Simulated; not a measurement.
# Sn4Hf4, r2SCAN: a self-consistent calculation at fixed positions

Program: an electronic-structure code (development build), plane waves with its own PAW datasets. The cell is strained, with displaced atoms. It was generated, and needn't be a real material.

## Input

Lengths are in Å, energies in eV and positions fractional. Keys for the starting density, mixing and convergence are left out.

```yaml
crystal:
  lattice:
    - [5.660302, -0.188816, 0.103953]
    - [-0.188816, 5.582852, 0.153776]
    - [0.103953, 0.153776, 5.713692]
  atoms:
    - { symbol: Sn, position: [0.820359, 0.848236, 0.832156] }
    - { symbol: Sn, position: [0.659908, 0.156773, 0.341095] }
    - { symbol: Sn, position: [0.355449, 0.660314, 0.162395] }
    - { symbol: Sn, position: [0.136816, 0.333765, 0.663283] }
    - { symbol: Hf, position: [0.147428, 0.162008, 0.157097] }
    - { symbol: Hf, position: [0.339037, 0.847345, 0.652517] }
    - { symbol: Hf, position: [0.646749, 0.334707, 0.855875] }
    - { symbol: Hf, position: [0.84115, 0.651424, 0.349276] }
kpoints:
  mp_grid: { grid: [3, 3, 3], shift: [0.5, 0.0, 0.0] }
magnetization:
  spin_polarized: false
scf:
  occupations: { method: fermi_dirac, width: 0.0137 }
  lower_state_search: "off"
hamiltonian:
  pseudopotentials: { kind: paw }
  xc: r2scan
basis:
  ecutwfc: 500
```

## Result

- Free energy: -87088.7752 eV per cell, -10886.0969 eV per atom (its zero depends on the PAW datasets)
- Energy extrapolated to zero smearing: -87088.7730 eV per cell
- Valence electrons: 160
- k-points at the start of the run: 14
- Spin: not polarised

Electrons near each atom are the smooth valence density's integral over a sphere (radii in Å: Sn 1.40, Hf 1.40). The spheres may overlap, only waves up to 11 Å⁻¹ are summed, and the values aren't ionic charges.

| Atom | Electrons |
|---|---|
| Sn 1 | 12.44 |
| Sn 2 | 12.49 |
| Sn 3 | 12.42 |
| Sn 4 | 12.44 |
| Hf 5 | 23.87 |
| Hf 6 | 23.88 |
| Hf 7 | 23.89 |
| Hf 8 | 23.87 |

Long-wave Fourier components of the smooth valence density, as the integral over the cell of the density times exp(-iG·r), in electrons:

| h k l | d, Å | Re | Im |
|---|---|---|---|
| 0 0 1 | 5.704 | -0.33 | -0.58 |
| 1 0 0 | 5.647 | -0.67 | 2.17 |
| 0 1 0 | 5.567 | 1.39 | -2.27 |
| 1 -1 0 | 4.108 | -0.54 | -16.1 |
| 0 1 1 | 4.101 | -0.96 | -19.4 |
| 1 0 1 | 4.095 | -2.06 | -17.9 |
| 1 0 -1 | 3.937 | -3.28 | 19.0 |
| 0 1 -1 | 3.876 | -0.32 | -24.5 |
| 1 1 0 | 3.835 | -0.33 | -20.8 |
| 1 -1 -1 | 3.354 | 18.1 | 23.1 |
| 1 -1 1 | 3.313 | 18.8 | -19.7 |
| 1 1 1 | 3.284 | 17.0 | 20.8 |
| 1 1 -1 | 3.090 | 20.3 | -16.5 |
| 0 0 2 | 2.852 | -35.8 | 0.95 |

This state isn't known to be the ground state.
